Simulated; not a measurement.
# Cl8Si2, a composed functional: a self-consistent calculation at fixed positions

Program: an electronic-structure code (development build), plane waves with its own PAW datasets. The cell is a known structure type with other elements put in, at an estimated volume. It was generated, and needn't be a real material.

## Input

Lengths are in Å, energies in eV and positions fractional. Keys for the starting density, mixing and convergence are left out.

```yaml
crystal:
  lattice:
    - [-4.046417, 4.046417, 3.559569]
    - [4.046417, -4.046417, 3.559569]
    - [4.046417, 4.046417, -3.559569]
  atoms:
    - { symbol: Cl, position: [0.3625, 0.7992, 0.5633] }
    - { symbol: Cl, position: [0.7992, 0.7359, 0.4367] }
    - { symbol: Cl, position: [0.7359, 0.7992, 0.9367] }
    - { symbol: Cl, position: [0.7992, 0.3625, 0.0633] }
    - { symbol: Cl, position: [0.6375, 0.2008, 0.4367] }
    - { symbol: Cl, position: [0.2008, 0.6375, 0.9367] }
    - { symbol: Cl, position: [0.2641, 0.2008, 0.0633] }
    - { symbol: Cl, position: [0.2008, 0.2641, 0.5633] }
    - { symbol: Si, position: [0.875, 0.125, 0.75] }
    - { symbol: Si, position: [0.125, 0.875, 0.25] }
kpoints:
  mp_grid: { grid: [4, 4, 3], shift: [0.5, 0.5, 0.5] }
magnetization:
  spin_polarized: false
scf:
  occupations: { method: fermi_dirac }
  lower_state_search: "off"
hamiltonian:
  pseudopotentials: { kind: paw }
  xc:
    exchange: { pbe: { weight: 1.0, kappa: 1.202, mu: 0.1941 } }
    correlation: pbesol
basis:
  ecutwfc: 420
```

## Result

- Free energy: -9904.3643 eV per cell, -990.4364 eV per atom (its zero depends on the PAW datasets)
- Energy extrapolated to zero smearing: -9904.2712 eV per cell
- Valence electrons: 64
- k-points at the start of the run: 16
- Spin: not polarised

Electrons near each atom are the smooth valence density's integral over a sphere (radii in Å: Cl 1.28, Si 1.40). The spheres may overlap, only waves up to 11 Å⁻¹ are summed, and the values aren't ionic charges.

| Atom | Electrons |
|---|---|
| Cl 1 | 6.07 |
| Cl 2 | 6.07 |
| Cl 3 | 6.07 |
| Cl 4 | 6.07 |
| Cl 5 | 6.07 |
| Cl 6 | 6.07 |
| Cl 7 | 6.07 |
| Cl 8 | 6.07 |
| Si 9 | 2.57 |
| Si 10 | 2.57 |

Long-wave Fourier components of the smooth valence density, as its integral over the cell times exp(-iG·r), in electrons:

| h k l | d, Å | Re | Im |
|---|---|---|---|
| 0 1 0 | 5.345 | 1.88 | 0.00 |
| 0 1 -1 | 5.345 | -1.88 | 0.00 |
| 1 0 0 | 5.345 | 1.88 | 0.00 |
| 1 0 -1 | 5.345 | 1.88 | 0.00 |
| 1 -1 1 | 4.046 | -8.56 | 0.00 |
| 1 -1 -1 | 4.046 | 8.56 | 0.00 |
| 0 1 1 | 3.226 | -7.39 | 0.00 |
| 0 1 -2 | 3.226 | 7.39 | 0.00 |
| 1 0 1 | 3.226 | 7.39 | 0.00 |
| 1 0 -2 | 3.226 | 7.39 | 0.00 |
| 1 -2 0 | 3.226 | 7.39 | 0.00 |
| 1 -2 1 | 3.226 | 7.39 | 0.00 |
| 2 -1 0 | 3.226 | 7.39 | 0.00 |
| 2 -1 -1 | 3.226 | -7.39 | 0.00 |

This state isn't known to be the ground state.
